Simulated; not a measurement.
# Ir2LaSi2, a composed functional: a self-consistent calculation at fixed positions

Program: an electronic-structure code (development build), plane waves with its own PAW datasets. The cell is a known structure type with other elements put in, at an estimated volume. It was generated, and needn't be a real material.

## Input

Lengths are in Å, energies in eV and positions fractional. Keys for the starting density, mixing and convergence are left out.

```yaml
crystal:
  lattice:
    - [0.0, 4.186605, 0.0]
    - [4.186605, 0.0, 0.0]
    - [2.093303, 2.093303, -4.947806]
  atoms:
    - { symbol: Ir, position: [0.75, 0.25, 0.5] }
    - { symbol: Ir, position: [0.25, 0.75, 0.5] }
    - { symbol: La, position: [0.0, 0.0, 0.0] }
    - { symbol: Si, position: [0.375, 0.375, 0.25] }
    - { symbol: Si, position: [0.625, 0.625, 0.75] }
kpoints:
  mp_grid: { grid: [5, 5, 4], shift: [0.0, 0.0, 0.0] }
magnetization:
  spin_polarized: false
scf:
  occupations: { method: fermi_dirac }
  lower_state_search: "off"
hamiltonian:
  pseudopotentials: { kind: paw }
  xc:
    exchange: { pbe: { weight: 1.0, kappa: 0.465, mu: 0.1959 } }
    correlation: { pbe: { weight: 1.0, beta: 0.0844 } }
basis:
  ecutwfc: 420
```

## Result

- Free energy: -31216.6465 eV per cell, -6243.3293 eV per atom (its zero depends on the PAW datasets)
- Energy extrapolated to zero smearing: -31216.6075 eV per cell
- Valence electrons: 53
- k-points at the start of the run: 33
- Spin: not polarised

Electrons near each atom are the smooth valence density's integral over a sphere (radii in Å: Ir 1.40, La 1.40, Si 1.40). The spheres may overlap, only waves up to 11 Å⁻¹ are summed, and the values aren't ionic charges.

| Atom | Electrons |
|---|---|
| Ir 1 | 16.18 |
| Ir 2 | 16.18 |
| La 3 | 8.29 |
| Si 4 | 3.93 |
| Si 5 | 3.93 |

Long-wave Fourier components of the smooth valence density, as its integral over the cell times exp(-iG·r), in electrons:

| h k l | d, Å | Re | Im |
|---|---|---|---|
| 0 0 1 | 4.948 | -20.3 | 0.00 |
| 0 1 1 | 3.856 | 3.14 | 0.00 |
| 1 0 1 | 3.856 | 3.14 | 0.00 |
| 0 1 0 | 3.856 | 3.14 | 0.00 |
| 1 0 0 | 3.856 | 3.14 | 0.00 |
| 1 1 1 | 2.960 | -13.7 | 0.00 |
| 1 -1 0 | 2.960 | -13.7 | 0.00 |
| 0 1 2 | 2.591 | 3.88 | 0.00 |
| 0 1 -1 | 2.591 | 3.88 | 0.00 |
| 1 0 2 | 2.591 | 3.88 | 0.00 |
| 1 0 -1 | 2.591 | 3.88 | 0.00 |
| 1 1 0 | 2.540 | 19.2 | 0.00 |
| 1 1 2 | 2.540 | 19.2 | 0.00 |
| 1 -1 1 | 2.540 | 19.2 | 0.00 |

This state isn't known to be the ground state.
